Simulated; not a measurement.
# Au2Cl4, a composed functional: a self-consistent calculation at fixed positions

Program: an electronic-structure code (development build), plane waves with its own PAW datasets. The cell is a known structure type with other elements put in, at an estimated volume. It was generated, and needn't be a real material.

## Input

Lengths are in Å, energies in eV and positions fractional. Keys for the starting density, mixing and convergence are left out.

```yaml
crystal:
  lattice:
    - [3.934775, 0.0, 0.0]
    - [0.0, 3.449383, 0.0]
    - [0.0, 0.0, 11.360244]
  atoms:
    - { symbol: Au, position: [0.0, 0.5, 0.0] }
    - { symbol: Au, position: [0.5, 0.0, 0.5] }
    - { symbol: Cl, position: [0.173, 0.0, 0.132] }
    - { symbol: Cl, position: [0.327, 0.5, 0.632] }
    - { symbol: Cl, position: [0.673, 0.5, 0.368] }
    - { symbol: Cl, position: [0.827, 0.0, 0.868] }
kpoints:
  mp_grid: { grid: [5, 5, 2], shift: [0.5, 0.0, 0.0] }
magnetization:
  spin_polarized: false
scf:
  occupations: { method: fermi_dirac }
  lower_state_search: "off"
hamiltonian:
  pseudopotentials: { kind: paw }
  xc:
    exchange: { pbe: { weight: 1.0, kappa: 0.957, mu: 0.1079 } }
    correlation: lda
basis:
  ecutwfc: 420
```

## Result

- Free energy: -30409.3159 eV per cell, -5068.2193 eV per atom (its zero depends on the PAW datasets)
- Energy extrapolated to zero smearing: -30409.2358 eV per cell
- Valence electrons: 66
- k-points at the start of the run: 18
- Spin: not polarised

Electrons near each atom are the smooth valence density's integral over a sphere (radii in Å: Au 1.40, Cl 1.28). The spheres may overlap, only waves up to 11 Å⁻¹ are summed, and the values aren't ionic charges.

| Atom | Electrons |
|---|---|
| Au 1 | 17.89 |
| Au 2 | 17.89 |
| Cl 3 | 6.25 |
| Cl 4 | 6.25 |
| Cl 5 | 6.25 |
| Cl 6 | 6.25 |

Long-wave Fourier components of the smooth valence density, as the integral over the cell of the density times exp(-iG·r), in electrons:

| h k l | d, Å | Re | Im |
|---|---|---|---|
| 0 0 2 | 5.680 | 30.6 | 0.00 |
| 1 0 1 | 3.718 | 32.7 | 0.00 |
| 1 0 -1 | 3.718 | 32.7 | 0.00 |
| 0 1 1 | 3.301 | -14.5 | 0.00 |
| 0 1 -1 | 3.301 | -14.5 | 0.00 |
| 1 0 2 | 3.235 | -13.3 | 0.00 |
| 1 0 -2 | 3.235 | 13.3 | 0.00 |
| 0 0 4 | 2.840 | 9.62 | 0.00 |
| 1 0 3 | 2.728 | 16.9 | 0.00 |
| 1 0 -3 | 2.728 | 16.9 | 0.00 |
| 1 1 0 | 2.594 | -15.2 | 0.00 |
| 1 -1 0 | 2.594 | -15.2 | 0.00 |
| 0 1 3 | 2.550 | -28.5 | 0.00 |
| 0 1 -3 | 2.550 | -28.5 | 0.00 |

This state isn't known to be the ground state.
